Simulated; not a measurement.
# Ir, r2SCAN: a self-consistent calculation at fixed positions

Program: an electronic-structure code (development build), plane waves with its own PAW datasets. The cell matches entry 9008470 of the Crystallography Open Database, at 0.991 times its volume per atom.

## Input

Lengths are in Å, energies in eV and positions fractional. Keys for the starting density, mixing and convergence are left out.

```yaml
crystal:
  lattice:
    - [0.0, 1.913949, 1.913949]
    - [1.913949, 0.0, 1.913949]
    - [1.913949, 1.913949, 0.0]
  atoms:
    - { symbol: Ir, position: [0.0, 0.0, 0.0] }
kpoints:
  mp_grid: { grid: [8, 8, 8], shift: [0.0, 0.0, 0.0] }
magnetization:
  spin_polarized: false
scf:
  occupations: { method: fermi_dirac }
  lower_state_search: "off"
hamiltonian:
  pseudopotentials: { kind: paw }
  xc: r2scan
basis:
  ecutwfc: 500
```

## Result

- Free energy: -11948.6703 eV per cell, -11948.6703 eV per atom (its zero depends on the PAW datasets)
- Energy extrapolated to zero smearing: -11948.6475 eV per cell
- Valence electrons: 17
- k-points at the start of the run: 29
- Spin: not polarised

Electrons near each atom are the smooth valence density's integral over a sphere (radii in Å: Ir 1.40). The spheres may overlap, only waves up to 11 Å⁻¹ are summed, and the values aren't ionic charges.

| Atom | Electrons |
|---|---|
| Ir 1 | 16.26 |

Long-wave Fourier components of the smooth valence density, as its integral over the cell times exp(-iG·r), in electrons:

| h k l | d, Å | Re | Im |
|---|---|---|---|
| 0 0 1 | 2.210 | 6.71 | 0.00 |
| 0 1 0 | 2.210 | 6.71 | 0.00 |
| 1 0 0 | 2.210 | 6.71 | 0.00 |
| 1 1 1 | 2.210 | 6.71 | 0.00 |
| 0 1 1 | 1.914 | 5.22 | 0.00 |
| 1 0 1 | 1.914 | 5.22 | 0.00 |
| 1 1 0 | 1.914 | 5.22 | 0.00 |
| 0 1 -1 | 1.353 | 2.06 | 0.00 |
| 1 0 -1 | 1.353 | 2.06 | 0.00 |
| 1 1 2 | 1.353 | 2.06 | 0.00 |
| 1 2 1 | 1.353 | 2.06 | 0.00 |
| 1 -1 0 | 1.353 | 2.06 | 0.00 |
| 2 1 1 | 1.353 | 2.06 | 0.00 |
| 0 1 2 | 1.154 | 1.00 | 0.00 |

This state isn't known to be the ground state.
